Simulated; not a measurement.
# Sc4Si8NiRh3, r2SCAN: a self-consistent calculation at fixed positions

Program: an electronic-structure code (development build), plane waves with its own PAW datasets. The cell is a crystal's, with a point defect. It was generated, and needn't be a real material.

## Input

Lengths are in Å, energies in eV and positions fractional. Keys for the starting density, mixing and convergence are left out.

```yaml
crystal:
  lattice:
    - [6.173441, 0.003962, 0.009948]
    - [0.002534, 3.9251, 0.009003]
    - [0.015047, 0.021287, 9.321526]
  atoms:
    - { symbol: Sc, position: [0.26278, 0.299758, 0.316039] }
    - { symbol: Sc, position: [0.246816, 0.751006, 0.805735] }
    - { symbol: Sc, position: [0.748523, 0.256164, 0.193434] }
    - { symbol: Sc, position: [0.737987, 0.727981, 0.676945] }
    - { symbol: Si, position: [0.204285, 0.261201, 0.036571] }
    - { symbol: Si, position: [0.278025, 0.71624, 0.540792] }
    - { symbol: Si, position: [0.750409, 0.171257, 0.471975] }
    - { symbol: Si, position: [0.745198, 0.754168, 0.95206] }
    - { symbol: Ni, position: [0.570774, 0.229732, 0.892459] }
    - { symbol: Rh, position: [0.916109, 0.760263, 0.408968] }
    - { symbol: Rh, position: [0.073018, 0.269537, 0.607048] }
    - { symbol: Rh, position: [0.415588, 0.745023, 0.09891] }
    - { symbol: Si, position: [0.944054, 0.252933, 0.83011] }
    - { symbol: Si, position: [0.520955, 0.769048, 0.33284] }
    - { symbol: Si, position: [0.471421, 0.223726, 0.690642] }
    - { symbol: Si, position: [0.045728, 0.711807, 0.162802] }
kpoints:
  mp_grid: { grid: [3, 5, 2], shift: [0.0, 0.5, 0.5] }
magnetization:
  spin_polarized: false
scf:
  occupations: { method: fermi_dirac }
  lower_state_search: "off"
hamiltonian:
  pseudopotentials: { kind: paw }
  xc: r2scan
basis:
  ecutwfc: 500
```

## Result

- Free energy: -38775.9218 eV per cell, -2423.4951 eV per atom (its zero depends on the PAW datasets)
- Energy extrapolated to zero smearing: -38775.8559 eV per cell
- Valence electrons: 145
- k-points at the start of the run: 15
- Spin: not polarised

Electrons near each atom are the smooth valence density's integral over a sphere (radii in Å: Sc 1.40, Si 1.40, Ni 1.38, Rh 1.40). The spheres may overlap, only waves up to 11 Å⁻¹ are summed, and the values aren't ionic charges.

| Atom | Electrons |
|---|---|
| Sc 1 | 9.94 |
| Sc 2 | 9.88 |
| Sc 3 | 9.76 |
| Sc 4 | 10.00 |
| Si 5 | 3.79 |
| Si 6 | 3.90 |
| Si 7 | 4.45 |
| Si 8 | 3.73 |
| Ni 9 | 18.39 |
| Rh 10 | 16.92 |
| Rh 11 | 16.89 |
| Rh 12 | 16.82 |
| Si 13 | 3.91 |
| Si 14 | 3.95 |
| Si 15 | 4.14 |
| Si 16 | 3.89 |

Long-wave Fourier components of the smooth valence density, as its integral over the cell times exp(-iG·r), in electrons:

| h k l | d, Å | Re | Im |
|---|---|---|---|
| 0 0 1 | 9.321 | -0.69 | 3.47 |
| 1 0 0 | 6.173 | -2.89 | 0.67 |
| 1 0 1 | 5.155 | -36.8 | -2.68 |
| 1 0 -1 | 5.139 | -34.7 | -1.13 |
| 0 0 2 | 4.661 | -4.07 | 1.17 |
| 0 1 0 | 3.925 | -2.49 | -1.61 |
| 1 0 2 | 3.725 | -4.89 | -3.06 |
| 1 0 -2 | 3.714 | 8.81 | 5.87 |
| 0 1 1 | 3.623 | 10.2 | -1.28 |
| 0 1 -1 | 3.611 | -6.26 | -4.76 |
| 1 1 0 | 3.314 | -0.74 | 6.03 |
| 1 -1 0 | 3.310 | -4.16 | 2.11 |
| 1 1 1 | 3.128 | 23.6 | -1.42 |
| 1 -1 -1 | 3.122 | -28.0 | -0.41 |

This state isn't known to be the ground state.
